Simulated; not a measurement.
# Ba2B2F6Mg, r2SCAN: a self-consistent calculation at fixed positions

Program: an electronic-structure code (development build), plane waves with its own PAW datasets. The cell is a known structure type with other elements put in, then strained and with its atoms displaced. It was generated, and needn't be a real material.

## Input

Lengths are in Å, energies in eV and positions fractional. Keys for the starting density, mixing and convergence are left out.

```yaml
crystal:
  lattice:
    - [2.578707, 4.552164, -0.191957]
    - [-2.797711, 4.678606, -0.143236]
    - [0.022789, -3.276375, 6.212351]
  atoms:
    - { symbol: Ba, position: [0.232098, 0.218981, 0.67333] }
    - { symbol: Ba, position: [0.75465, 0.799667, 0.330305] }
    - { symbol: B, position: [0.399251, 0.423643, 0.237373] }
    - { symbol: B, position: [0.6306, 0.583317, 0.765422] }
    - { symbol: F, position: [0.275055, 0.705712, 0.215761] }
    - { symbol: F, position: [0.243965, 0.283384, 0.223994] }
    - { symbol: F, position: [0.711631, 0.259712, 0.234092] }
    - { symbol: F, position: [0.731707, 0.311539, 0.777965] }
    - { symbol: F, position: [0.292939, 0.742221, 0.777093] }
    - { symbol: F, position: [0.764357, 0.740548, 0.782929] }
    - { symbol: Mg, position: [0.016417, 0.009856, 0.020361] }
kpoints:
  mp_grid: { grid: [4, 4, 3], shift: [0.0, 0.5, 0.5] }
magnetization:
  spin_polarized: false
scf:
  occupations: { method: fermi_dirac, width: 0.0461 }
  lower_state_search: "off"
hamiltonian:
  pseudopotentials: { kind: paw }
  xc: r2scan
basis:
  ecutwfc: 500
```

## Result

- Free energy: -19023.9001 eV per cell, -1729.4455 eV per atom (its zero depends on the PAW datasets)
- Energy extrapolated to zero smearing: -19023.8838 eV per cell
- Valence electrons: 78
- k-points at the start of the run: 24
- Spin: not polarised

Electrons near each atom are the smooth valence density's integral over a sphere (radii in Å: Ba 1.40, B 1.15, F 0.96, Mg 1.40). The spheres may overlap, only waves up to 11 Å⁻¹ are summed, and the values aren't ionic charges.

| Atom | Electrons |
|---|---|
| Ba 1 | 7.50 |
| Ba 2 | 7.52 |
| B 3 | 5.45 |
| B 4 | 5.50 |
| F 5 | 6.90 |
| F 6 | 6.95 |
| F 7 | 6.87 |
| F 8 | 6.92 |
| F 9 | 6.80 |
| F 10 | 6.96 |
| Mg 11 | 9.14 |

Long-wave Fourier components of the smooth valence density, as its integral over the cell times exp(-iG·r), in electrons:

| h k l | d, Å | Re | Im |
|---|---|---|---|
| 0 0 1 | 6.088 | 8.95 | -1.09 |
| 0 1 0 | 4.567 | 1.19 | -0.24 |
| 1 1 -1 | 4.539 | 2.47 | 0.31 |
| 1 0 0 | 4.359 | 1.81 | -0.49 |
| 0 1 -1 | 4.239 | 10.3 | 1.61 |
| 1 0 -1 | 4.155 | 11.7 | -1.26 |
| 1 1 0 | 4.000 | 10.8 | -1.21 |
| 1 1 -2 | 3.361 | 0.34 | 0.93 |
| 0 1 1 | 3.259 | -1.08 | -0.58 |
| 1 0 1 | 3.142 | 0.16 | -1.26 |
| 0 0 2 | 3.044 | -29.3 | -0.89 |
| 1 0 -2 | 2.921 | 21.8 | 1.02 |
| 0 1 -2 | 2.919 | 20.8 | 1.26 |
| 1 1 1 | 2.769 | 18.4 | -2.50 |

This state isn't known to be the ground state.
